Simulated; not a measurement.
# Sn4Nd4In2, PBE: a self-consistent calculation at fixed positions

Program: an electronic-structure code (development build), plane waves with its own PAW datasets. The cell is a known structure type with other elements put in, then strained and with its atoms displaced. It was generated, and needn't be a real material.

## Input

Lengths are in Å, energies in eV and positions fractional. Keys for the starting density, mixing and convergence are left out.

```yaml
crystal:
  lattice:
    - [7.691103, -0.030699, 0.052963]
    - [-0.030699, 7.869699, 0.015289]
    - [0.030558, 0.008821, 4.501987]
  atoms:
    - { symbol: Sn, position: [0.387131, 0.90825, 0.014539] }
    - { symbol: Sn, position: [0.101456, 0.342747, 0.044079] }
    - { symbol: Sn, position: [0.624528, 0.137545, 0.026715] }
    - { symbol: Sn, position: [0.846195, 0.630625, 0.045631] }
    - { symbol: Nd, position: [0.218025, 0.701524, 0.418544] }
    - { symbol: Nd, position: [0.312063, 0.187846, 0.464338] }
    - { symbol: Nd, position: [0.799921, 0.308411, 0.491867] }
    - { symbol: Nd, position: [0.658591, 0.84497, 0.528122] }
    - { symbol: In, position: [0.008723, 0.998602, 0.97148] }
    - { symbol: In, position: [0.48082, 0.508694, 0.978457] }
kpoints:
  mp_grid: { grid: [3, 3, 4], shift: [0.5, 0.0, 0.0] }
magnetization:
  spin_polarized: false
scf:
  occupations: { method: fermi_dirac }
  lower_state_search: "off"
hamiltonian:
  pseudopotentials: { kind: paw }
  xc: pbe
basis:
  ecutwfc: 420
```

## Result

- Free energy: -64613.5274 eV per cell, -6461.3527 eV per atom (its zero depends on the PAW datasets)
- Energy extrapolated to zero smearing: -64612.3036 eV per cell
- Valence electrons: 138
- k-points at the start of the run: 19
- Spin: not polarised

Electrons near each atom are the smooth valence density's integral over a sphere (radii in Å: Sn 1.40, Nd 1.40, In 1.40). The spheres may overlap, only waves up to 11 Å⁻¹ are summed, and the values aren't ionic charges.

| Atom | Electrons |
|---|---|
| Sn 1 | 12.64 |
| Sn 2 | 12.45 |
| Sn 3 | 12.59 |
| Sn 4 | 12.32 |
| Nd 5 | 11.58 |
| Nd 6 | 11.63 |
| Nd 7 | 11.60 |
| Nd 8 | 11.59 |
| In 9 | 11.46 |
| In 10 | 11.45 |

Long-wave Fourier components of the smooth valence density, as its integral over the cell times exp(-iG·r), in electrons:

| h k l | d, Å | Re | Im |
|---|---|---|---|
| 0 1 0 | 7.870 | 6.80 | -4.30 |
| 1 0 0 | 7.690 | -6.26 | 0.14 |
| 1 -1 0 | 5.522 | -8.29 | 1.86 |
| 1 1 0 | 5.479 | -7.09 | -6.43 |
| 0 0 1 | 4.502 | 24.6 | -11.4 |
| 0 2 0 | 3.935 | -6.64 | 0.47 |
| 0 1 1 | 3.914 | -0.30 | 2.69 |
| 1 0 1 | 3.908 | -3.07 | -1.73 |
| 0 1 -1 | 3.901 | 0.68 | -4.36 |
| 1 0 -1 | 3.862 | 7.55 | 3.37 |
| 2 0 0 | 3.845 | -5.37 | 0.80 |
| 1 -2 0 | 3.514 | -8.65 | -1.53 |
| 1 -1 1 | 3.501 | 4.60 | 5.06 |
| 1 1 1 | 3.500 | 2.18 | 2.02 |

This state isn't known to be the ground state.
